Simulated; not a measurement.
# Mo4S8Ga, a composed functional: a self-consistent calculation at fixed positions

Program: an electronic-structure code (development build), plane waves with its own PAW datasets. The cell matches entry 1008242 of the Crystallography Open Database, at 1.014 times its volume per atom.

## Input

Lengths are in Å, energies in eV and positions fractional. Keys for the starting density, mixing and convergence are left out.

```yaml
crystal:
  lattice:
    - [0.0, 4.893101, 4.893101]
    - [4.893101, 0.0, 4.893101]
    - [4.893101, 4.893101, 0.0]
  atoms:
    - { symbol: Mo, position: [0.3974, 0.3974, 0.3974] }
    - { symbol: Mo, position: [0.8078, 0.3974, 0.3974] }
    - { symbol: Mo, position: [0.3974, 0.3974, 0.8078] }
    - { symbol: Mo, position: [0.3974, 0.8078, 0.3974] }
    - { symbol: S, position: [0.6343, 0.6343, 0.6343] }
    - { symbol: S, position: [0.0971, 0.6343, 0.6343] }
    - { symbol: S, position: [0.6343, 0.6343, 0.0971] }
    - { symbol: S, position: [0.6343, 0.0971, 0.6343] }
    - { symbol: S, position: [0.135, 0.135, 0.135] }
    - { symbol: S, position: [0.595, 0.135, 0.135] }
    - { symbol: S, position: [0.135, 0.135, 0.595] }
    - { symbol: S, position: [0.135, 0.595, 0.135] }
    - { symbol: Ga, position: [0.0, 0.0, 0.0] }
kpoints:
  mp_grid: { grid: [3, 3, 3], shift: [0.0, 0.0, 0.0] }
magnetization:
  spin_polarized: false
scf:
  occupations: { method: methfessel_paxton, width: 0.0187 }
  lower_state_search: "off"
hamiltonian:
  pseudopotentials: { kind: paw }
  xc:
    exchange: { pbe: { weight: 1.0, kappa: 1.013, mu: 0.1127 } }
    correlation: lda
basis:
  ecutwfc: 420
```

## Result

- Free energy: -30670.4218 eV per cell, -2359.2632 eV per atom (its zero depends on the PAW datasets)
- Energy extrapolated to zero smearing: -30670.4209 eV per cell
- Valence electrons: 117
- k-points at the start of the run: 4
- Spin: not polarised

Electrons near each atom are the smooth valence density's integral over a sphere (radii in Å: Mo 1.40, S 1.32, Ga 1.40). The spheres may overlap, only waves up to 11 Å⁻¹ are summed, and the values aren't ionic charges.

| Atom | Electrons |
|---|---|
| Mo 1 | 12.88 |
| Mo 2 | 12.88 |
| Mo 3 | 12.88 |
| Mo 4 | 12.88 |
| S 5 | 5.56 |
| S 6 | 5.56 |
| S 7 | 5.56 |
| S 8 | 5.56 |
| S 9 | 5.45 |
| S 10 | 5.45 |
| S 11 | 5.45 |
| S 12 | 5.45 |
| Ga 13 | 12.32 |

Long-wave Fourier components of the smooth valence density, as its integral over the cell times exp(-iG·r), in electrons:

| h k l | d, Å | Re | Im |
|---|---|---|---|
| 0 0 1 | 5.650 | -12.4 | -10.1 |
| 0 1 0 | 5.650 | -12.4 | -10.1 |
| 1 0 0 | 5.650 | -12.4 | -10.1 |
| 1 1 1 | 5.650 | -12.4 | 10.1 |
| 0 1 1 | 4.893 | 19.0 | 0.00 |
| 1 0 1 | 4.893 | 19.0 | 0.00 |
| 1 1 0 | 4.893 | 19.0 | 0.00 |
| 0 1 -1 | 3.460 | 12.8 | 0.00 |
| 1 0 -1 | 3.460 | 12.8 | 0.00 |
| 1 1 2 | 3.460 | 12.8 | 0.00 |
| 1 2 1 | 3.460 | 12.8 | 0.00 |
| 1 -1 0 | 3.460 | 12.8 | 0.00 |
| 2 1 1 | 3.460 | 12.8 | 0.00 |
| 1 1 -1 | 2.951 | 15.8 | 10.2 |

This state isn't known to be the ground state.
